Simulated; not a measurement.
# Cs3Cl9Mn3, r2SCAN: a self-consistent calculation at fixed positions

Program: an electronic-structure code (development build), plane waves with its own PAW datasets. The cell is a slab in vacuum. It was generated, and needn't be a real material.

## Input

Lengths are in Å, energies in eV and positions fractional. Keys for the starting density, mixing and convergence are left out.

```yaml
crystal:
  lattice:
    - [7.217524, 0.0, 0.0]
    - [-3.890704, 9.013052, 0.0]
    - [0.0, 0.0, 17.414922]
  atoms:
    - { symbol: Cs, position: [0.234975, 0.600533, 0.044982] }
    - { symbol: Cs, position: [0.082279, 0.243368, 0.220783] }
    - { symbol: Cl, position: [0.545488, 0.592815, 0.20978] }
    - { symbol: Cl, position: [0.025584, 0.607273, 0.210491] }
    - { symbol: Cl, position: [0.783992, 0.630262, 0.050047] }
    - { symbol: Cl, position: [0.818615, 0.29837, 0.058] }
    - { symbol: Cl, position: [0.587319, 0.227491, 0.200944] }
    - { symbol: Cl, position: [0.355115, 0.266904, 0.074246] }
    - { symbol: Cs, position: [0.426706, 0.859082, 0.293367] }
    - { symbol: Mn, position: [0.517441, 0.111278, 0.102217] }
    - { symbol: Mn, position: [0.799062, 0.774086, 0.163973] }
    - { symbol: Mn, position: [0.727094, 0.419387, 0.155994] }
    - { symbol: Cl, position: [0.707248, 0.953411, 0.117793] }
    - { symbol: Cl, position: [0.936539, 0.89967, 0.320108] }
    - { symbol: Cl, position: [0.203123, 0.936338, 0.118211] }
kpoints:
  mp_grid: { grid: [3, 2, 1], shift: [0.5, 0.5, 0.0] }
magnetization:
  spin_polarized: false
scf:
  occupations: { method: fermi_dirac }
  lower_state_search: "off"
hamiltonian:
  pseudopotentials: { kind: paw }
  xc: r2scan
basis:
  ecutwfc: 500
```

## Result

- Free energy: -38535.8669 eV per cell, -2569.0578 eV per atom (its zero depends on the PAW datasets)
- Energy extrapolated to zero smearing: -38535.6397 eV per cell
- Valence electrons: 135
- k-points at the start of the run: 3
- Spin: not polarised

Electrons near each atom are the smooth valence density's integral over a sphere (radii in Å: Cs 1.40, Cl 1.28, Mn 1.40). The spheres may overlap, only waves up to 11 Å⁻¹ are summed, and the values aren't ionic charges.

| Atom | Electrons |
|---|---|
| Cs 1 | 6.69 |
| Cs 2 | 6.69 |
| Cl 3 | 6.33 |
| Cl 4 | 6.24 |
| Cl 5 | 6.22 |
| Cl 6 | 6.31 |
| Cl 7 | 6.79 |
| Cl 8 | 6.26 |
| Cs 9 | 6.68 |
| Mn 10 | 14.91 |
| Mn 11 | 14.35 |
| Mn 12 | 14.83 |
| Cl 13 | 6.29 |
| Cl 14 | 6.17 |
| Cl 15 | 6.27 |

Long-wave Fourier components of the smooth valence density, as its integral over the cell times exp(-iG·r), in electrons:

| h k l | d, Å | Re | Im |
|---|---|---|---|
| 0 0 1 | 17.415 | 67.1 | -96.1 |
| 0 1 0 | 9.013 | 0.49 | 2.49 |
| 0 0 2 | 8.707 | -21.0 | -73.5 |
| 0 1 1 | 8.005 | -1.84 | -10.7 |
| 0 1 -1 | 8.005 | -10.9 | -5.55 |
| 1 -1 0 | 6.771 | -4.76 | -23.7 |
| 1 0 0 | 6.627 | -9.66 | 27.9 |
| 1 -1 1 | 6.311 | -25.2 | -17.3 |
| 1 -1 -1 | 6.311 | 8.34 | -16.7 |
| 0 1 2 | 6.262 | -11.8 | -3.69 |
| 0 1 -2 | 6.262 | 9.09 | -14.0 |
| 1 0 1 | 6.193 | 12.4 | 21.3 |
| 1 0 -1 | 6.193 | -32.5 | 9.90 |
| 0 0 3 | 5.805 | -32.2 | -22.4 |

This state isn't known to be the ground state.
